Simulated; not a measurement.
# VTb2Se6, PBEsol: a self-consistent calculation at fixed positions

Program: an electronic-structure code (development build), plane waves with its own PAW datasets. The cell is a crystal's, with a point defect. It was generated, and needn't be a real material.

## Input

Lengths are in Å, energies in eV and positions fractional. Keys for the starting density, mixing and convergence are left out.

```yaml
crystal:
  lattice:
    - [3.447143, 5.823527, 0.012827]
    - [-3.418565, 5.807028, -0.043739]
    - [0.047377, -0.014948, 5.743159]
  atoms:
    - { symbol: V, position: [0.002244, 0.00337, 0.49351] }
    - { symbol: Tb, position: [0.330532, 0.308982, 0.756144] }
    - { symbol: Tb, position: [0.656928, 0.681414, 0.254557] }
    - { symbol: Se, position: [0.159334, 0.184748, 0.260251] }
    - { symbol: Se, position: [0.827, 0.315502, 0.763159] }
    - { symbol: Se, position: [0.685136, 0.153074, 0.254153] }
    - { symbol: Se, position: [0.850751, 0.815978, 0.747373] }
    - { symbol: Se, position: [0.164535, 0.653215, 0.255737] }
    - { symbol: Se, position: [0.334457, 0.84212, 0.742062] }
kpoints:
  mp_grid: { grid: [3, 3, 3], shift: [0.5, 0.5, 0.5] }
magnetization:
  spin_polarized: false
scf:
  occupations: { method: fermi_dirac }
  lower_state_search: "off"
hamiltonian:
  pseudopotentials: { kind: paw }
  xc: pbesol
basis:
  ecutwfc: 420
```

## Result

- Free energy: -55102.4536 eV per cell, -6122.4948 eV per atom (its zero depends on the PAW datasets)
- Energy extrapolated to zero smearing: -55101.5264 eV per cell
- Valence electrons: 147
- k-points at the start of the run: 14
- Spin: not polarised

Electrons near each atom are the smooth valence density's integral over a sphere (radii in Å: V 1.40, Tb 1.40, Se 1.40). The spheres may overlap, only waves up to 11 Å⁻¹ are summed, and the values aren't ionic charges.

| Atom | Electrons |
|---|---|
| V 1 | 12.56 |
| Tb 2 | 16.65 |
| Tb 3 | 16.64 |
| Se 4 | 14.94 |
| Se 5 | 14.90 |
| Se 6 | 14.95 |
| Se 7 | 14.89 |
| Se 8 | 14.90 |
| Se 9 | 14.93 |

Long-wave Fourier components of the smooth valence density, as its integral over the cell times exp(-iG·r), in electrons:

| h k l | d, Å | Re | Im |
|---|---|---|---|
| 1 0 0 | 5.925 | 11.9 | -0.19 |
| 0 1 0 | 5.899 | 12.4 | -1.75 |
| 1 1 0 | 5.815 | 6.10 | 0.01 |
| 0 0 1 | 5.742 | -12.7 | -0.47 |
| 0 1 -1 | 4.150 | -14.5 | -4.03 |
| 1 0 1 | 4.147 | -6.49 | 0.62 |
| 1 0 -1 | 4.100 | -13.1 | 2.22 |
| 1 1 -1 | 4.097 | -9.07 | 0.30 |
| 0 1 1 | 4.081 | -7.74 | 0.61 |
| 1 1 1 | 4.075 | -9.78 | 1.02 |
| 1 -1 0 | 3.433 | 10.5 | 3.10 |
| 2 1 0 | 3.383 | 10.4 | 9.88 |
| 1 2 0 | 3.369 | 10.7 | -3.13 |
| 1 -1 1 | 2.968 | 1.40 | -0.86 |

This state isn't known to be the ground state.
